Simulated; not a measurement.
# Lu4H8, a composed functional: a self-consistent calculation at fixed positions

Program: an electronic-structure code (development build), plane waves with its own PAW datasets. The cell is a known structure type with other elements put in, then strained and with its atoms displaced. It was generated, and needn't be a real material.

## Input

Lengths are in Å, energies in eV and positions fractional. Keys for the starting density, mixing and convergence are left out.

```yaml
crystal:
  lattice:
    - [6.075189, -0.003597, 0.038454]
    - [-0.002159, 3.607481, -0.00618]
    - [0.043656, -0.01169, 6.842825]
  atoms:
    - { symbol: Lu, position: [0.251712, 0.267822, 0.939996] }
    - { symbol: Lu, position: [0.215314, 0.768627, 0.403108] }
    - { symbol: Lu, position: [0.764572, 0.286991, 0.63542] }
    - { symbol: Lu, position: [0.758445, 0.73948, 0.108774] }
    - { symbol: H, position: [0.630769, 0.261966, 0.928445] }
    - { symbol: H, position: [0.862683, 0.827943, 0.459902] }
    - { symbol: H, position: [0.165809, 0.253247, 0.511821] }
    - { symbol: H, position: [0.356891, 0.782794, 0.041739] }
    - { symbol: H, position: [0.970564, 0.180703, 0.165239] }
    - { symbol: H, position: [0.540151, 0.79953, 0.657098] }
    - { symbol: H, position: [0.477915, 0.293043, 0.316374] }
    - { symbol: H, position: [0.035391, 0.737482, 0.820371] }
kpoints:
  mp_grid: { grid: [3, 5, 3], shift: [0.0, 0.5, 0.0] }
magnetization:
  spin_polarized: false
scf:
  occupations: { method: fermi_dirac }
  lower_state_search: "off"
hamiltonian:
  pseudopotentials: { kind: paw }
  xc:
    exchange: { pbe: { weight: 1.0, kappa: 0.917, mu: 0.2753 } }
    correlation: pbesol
basis:
  ecutwfc: 420
```

## Result

- Free energy: -59434.2713 eV per cell, -4952.8559 eV per atom (its zero depends on the PAW datasets)
- Energy extrapolated to zero smearing: -59434.1778 eV per cell
- Valence electrons: 108
- k-points at the start of the run: 23
- Spin: not polarised

Electrons near each atom are the smooth valence density's integral over a sphere (radii in Å: Lu 1.40, H 0.66). The spheres may overlap, only waves up to 11 Å⁻¹ are summed, and the values aren't ionic charges.

| Atom | Electrons |
|---|---|
| Lu 1 | 22.86 |
| Lu 2 | 22.87 |
| Lu 3 | 22.80 |
| Lu 4 | 22.79 |
| H 5 | 0.69 |
| H 6 | 0.69 |
| H 7 | 0.73 |
| H 8 | 0.71 |
| H 9 | 0.66 |
| H 10 | 0.64 |
| H 11 | 0.60 |
| H 12 | 0.62 |

Long-wave Fourier components of the smooth valence density, as its integral over the cell times exp(-iG·r), in electrons:

| h k l | d, Å | Re | Im |
|---|---|---|---|
| 0 0 1 | 6.842 | 5.07 | -1.94 |
| 1 0 0 | 6.075 | 7.74 | 0.30 |
| 1 0 1 | 4.572 | -11.3 | -2.40 |
| 1 0 -1 | 4.514 | 1.98 | 1.84 |
| 0 1 0 | 3.607 | -4.71 | 0.41 |
| 0 0 2 | 3.421 | 22.3 | -6.16 |
| 0 1 -1 | 3.196 | -40.9 | -1.38 |
| 0 1 1 | 3.187 | 37.0 | -10.0 |
| 1 -1 0 | 3.103 | 1.33 | -8.37 |
| 1 1 0 | 3.100 | -0.46 | -1.46 |
| 2 0 0 | 3.037 | -65.0 | -2.12 |
| 1 0 2 | 2.997 | 61.8 | -16.4 |
| 1 0 -2 | 2.965 | -59.0 | -18.2 |
| 1 -1 1 | 2.836 | 46.2 | -2.94 |

This state isn't known to be the ground state.
